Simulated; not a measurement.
# F6In2, PBE: a self-consistent calculation at fixed positions

Program: an electronic-structure code (development build), plane waves with its own PAW datasets. The cell is a known structure type with other elements put in, at an estimated volume. It was generated, and needn't be a real material.

## Input

Lengths are in Å, energies in eV and positions fractional. Keys for the starting density, mixing and convergence are left out.

```yaml
crystal:
  lattice:
    - [2.410673, -1.756282, -4.401411]
    - [0.0, 2.982594, -4.401411]
    - [3.452483, 1.756282, 4.401411]
  atoms:
    - { symbol: F, position: [0.917, 0.583, 0.75] }
    - { symbol: F, position: [0.25, 0.917, 0.75] }
    - { symbol: F, position: [0.583, 0.25, 0.75] }
    - { symbol: F, position: [0.083, 0.417, 0.25] }
    - { symbol: F, position: [0.75, 0.083, 0.25] }
    - { symbol: F, position: [0.417, 0.75, 0.25] }
    - { symbol: In, position: [0.0, 0.0, 0.0] }
    - { symbol: In, position: [0.5, 0.5, 0.5] }
kpoints:
  mp_grid: { grid: [4, 4, 4], shift: [0.0, 0.0, 0.5] }
magnetization:
  spin_polarized: false
scf:
  occupations: { method: fermi_dirac }
  lower_state_search: "off"
hamiltonian:
  pseudopotentials: { kind: paw }
  xc: pbe
basis:
  ecutwfc: 420
```

## Result

- Free energy: -16048.8278 eV per cell, -2006.1035 eV per atom (its zero depends on the PAW datasets)
- Energy extrapolated to zero smearing: -16048.8278 eV per cell
- Valence electrons: 68
- k-points at the start of the run: 10
- Spin: not polarised

Electrons near each atom are the smooth valence density's integral over a sphere (radii in Å: F 0.96, In 1.40). The spheres may overlap, only waves up to 11 Å⁻¹ are summed, and the values aren't ionic charges.

| Atom | Electrons |
|---|---|
| F 1 | 6.68 |
| F 2 | 6.68 |
| F 3 | 6.68 |
| F 4 | 6.68 |
| F 5 | 6.68 |
| F 6 | 6.68 |
| In 7 | 11.30 |
| In 8 | 11.30 |

Long-wave Fourier components of the smooth valence density, as its integral over the cell times exp(-iG·r), in electrons:

| h k l | d, Å | Re | Im |
|---|---|---|---|
| 1 1 0 | 3.923 | 17.7 | 0.00 |
| 0 1 -1 | 3.923 | 17.7 | 0.00 |
| 1 0 -1 | 3.923 | 17.7 | 0.00 |
| 0 1 1 | 2.906 | 14.5 | 0.00 |
| 1 0 1 | 2.906 | 14.5 | 0.00 |
| 1 1 -2 | 2.906 | 14.5 | 0.00 |
| 1 2 -1 | 2.658 | -1.77 | 0.00 |
| 2 1 -1 | 2.658 | -1.77 | 0.00 |
| 1 -1 0 | 2.658 | -1.77 | 0.00 |
| 0 0 2 | 2.498 | -16.6 | 0.00 |
| 1 2 0 | 2.347 | 24.2 | 0.00 |
| 1 2 -2 | 2.347 | -24.2 | 0.00 |
| 1 -1 -1 | 2.347 | -24.2 | 0.00 |
| 2 1 0 | 2.347 | -24.2 | 0.00 |

This state isn't known to be the ground state.
